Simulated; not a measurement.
# RhKP2Se7, a composed functional: a self-consistent calculation at fixed positions

Program: an electronic-structure code (development build), plane waves with its own PAW datasets. The cell is a known structure type with other elements put in, then strained and with its atoms displaced. It was generated, and needn't be a real material.

## Input

Lengths are in Å, energies in eV and positions fractional. Keys for the starting density, mixing and convergence are left out.

```yaml
crystal:
  lattice:
    - [4.515478, 5.129149, 0.047768]
    - [4.419691, -5.044057, 0.082536]
    - [0.823124, 0.031399, -6.508537]
  atoms:
    - { symbol: Rh, position: [0.49457, 0.502565, 0.002981] }
    - { symbol: K, position: [0.099134, 0.906959, 0.500932] }
    - { symbol: P, position: [0.046761, 0.349328, 0.919926] }
    - { symbol: P, position: [0.641579, 0.949482, 0.066132] }
    - { symbol: Se, position: [0.816691, 0.472003, 0.769713] }
    - { symbol: Se, position: [0.524727, 0.18285, 0.227132] }
    - { symbol: Se, position: [0.50018, 0.854806, 0.837029] }
    - { symbol: Se, position: [0.143852, 0.488278, 0.187605] }
    - { symbol: Se, position: [0.308708, 0.371939, 0.721933] }
    - { symbol: Se, position: [0.636704, 0.68444, 0.286597] }
    - { symbol: Se, position: [0.977089, 0.025687, 0.001583] }
kpoints:
  mp_grid: { grid: [3, 3, 3], shift: [0.0, 0.5, 0.5] }
magnetization:
  spin_polarized: false
scf:
  occupations: { method: fermi_dirac }
  lower_state_search: "off"
hamiltonian:
  pseudopotentials: { kind: paw }
  xc: { exchange: r2scan, correlation: pbe }
basis:
  ecutwfc: 500
```

## Result

- Free energy: -47823.3833 eV per cell, -4347.5803 eV per atom (its zero depends on the PAW datasets)
- Energy extrapolated to zero smearing: -47823.3828 eV per cell
- Valence electrons: 148
- k-points at the start of the run: 14
- Spin: not polarised

Electrons near each atom are the smooth valence density's integral over a sphere (radii in Å: Rh 1.40, K 1.40, P 1.39, Se 1.40). The spheres may overlap, only waves up to 11 Å⁻¹ are summed, and the values aren't ionic charges.

| Atom | Electrons |
|---|---|
| Rh 1 | 16.29 |
| K 2 | 7.81 |
| P 3 | 5.42 |
| P 4 | 5.55 |
| Se 5 | 15.17 |
| Se 6 | 15.19 |
| Se 7 | 15.44 |
| Se 8 | 15.16 |
| Se 9 | 15.26 |
| Se 10 | 15.15 |
| Se 11 | 15.25 |

Long-wave Fourier components of the smooth valence density, as its integral over the cell times exp(-iG·r), in electrons:

| h k l | d, Å | Re | Im |
|---|---|---|---|
| 1 0 0 | 6.750 | -22.3 | 0.61 |
| 0 1 0 | 6.631 | -23.1 | -2.40 |
| 0 0 1 | 6.520 | 40.4 | -0.96 |
| 1 -1 0 | 5.086 | 21.9 | 13.3 |
| 1 0 1 | 4.913 | -3.70 | 10.2 |
| 0 1 1 | 4.842 | -0.64 | -10.1 |
| 1 0 -1 | 4.494 | -10.9 | -1.21 |
| 0 1 -1 | 4.478 | -7.03 | 0.17 |
| 1 1 0 | 4.440 | -6.71 | -1.13 |
| 1 -1 1 | 4.024 | 7.54 | 18.4 |
| 1 -1 -1 | 3.996 | 8.03 | 20.2 |
| 1 1 1 | 3.875 | 29.5 | 0.50 |
| 1 1 -1 | 3.494 | -9.46 | -1.70 |
| 2 0 0 | 3.375 | 27.6 | -14.1 |

This state isn't known to be the ground state.
